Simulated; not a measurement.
# As2Te2I2, a composed functional: a self-consistent calculation at fixed positions

Program: an electronic-structure code (development build), plane waves with its own PAW datasets. The cell is a known structure type with other elements put in, at an estimated volume, with no exact symmetry. It was generated, and needn't be a real material.

## Input

Lengths are in Å, energies in eV and positions fractional. Keys for the starting density, mixing and convergence are left out.

```yaml
crystal:
  lattice:
    - [7.58175052, 0.01176689, 0.01697083]
    - [0.42784081, 5.97653828, 3.95062452]
    - [-1.17275376, -1.01866325, 3.94596221]
  atoms:
    - { symbol: As, position: [0.720221, 0.504823, 0.629252] }
    - { symbol: As, position: [0.241179, 0.479222, 0.371449] }
    - { symbol: Te, position: [0.134944, 0.250233, 0.984924] }
    - { symbol: Te, position: [0.921084, 0.73466, 0.136288] }
    - { symbol: I, position: [0.649313, 0.222769, 0.219681] }
    - { symbol: I, position: [0.31159, 0.780805, 0.783208] }
kpoints:
  mp_grid: { grid: [3, 3, 5], shift: [0.0, 0.0, 0.0] }
magnetization:
  spin_polarized: false
scf:
  occupations: { method: fermi_dirac, width: 0.0167 }
  lower_state_search: "off"
hamiltonian:
  pseudopotentials: { kind: paw }
  xc: { exchange: slater, correlation: pbe }
basis:
  ecutwfc: 420
```

## Result

- Free energy: -37598.4864 eV per cell, -6266.4144 eV per atom (its zero depends on the PAW datasets)
- Energy extrapolated to zero smearing: -37598.4864 eV per cell
- Valence electrons: 96
- k-points at the start of the run: 23
- Spin: not polarised

Electrons near each atom are the smooth valence density's integral over a sphere (radii in Å: As 1.40, Te 1.40, I 1.40). The spheres may overlap, only waves up to 11 Å⁻¹ are summed, and the values aren't ionic charges.

| Atom | Electrons |
|---|---|
| As 1 | 13.46 |
| As 2 | 13.74 |
| Te 3 | 13.91 |
| Te 4 | 13.89 |
| I 5 | 14.95 |
| I 6 | 14.95 |

Long-wave Fourier components of the smooth valence density, as its integral over the cell times exp(-iG·r), in electrons:

| h k l | d, Å | Re | Im |
|---|---|---|---|
| 1 0 0 | 7.200 | 5.45 | -5.99 |
| 0 1 0 | 6.772 | -22.9 | -1.43 |
| 1 1 0 | 5.369 | 4.02 | 4.57 |
| 1 -1 0 | 4.588 | -7.34 | -6.26 |
| 0 1 1 | 3.949 | 0.55 | -1.93 |
| 1 0 -1 | 3.940 | 3.48 | 1.00 |
| 0 0 1 | 3.855 | 7.60 | -7.39 |
| 1 -1 -1 | 3.844 | 4.20 | 2.17 |
| 2 0 0 | 3.600 | -28.3 | -9.73 |
| 2 1 0 | 3.407 | -19.1 | 7.39 |
| 0 2 0 | 3.386 | -20.0 | 0.66 |
| 1 2 0 | 3.267 | 4.21 | 3.18 |
| 1 1 1 | 3.175 | 27.0 | 6.42 |
| 2 0 -1 | 3.160 | 21.8 | 6.61 |

This state isn't known to be the ground state.
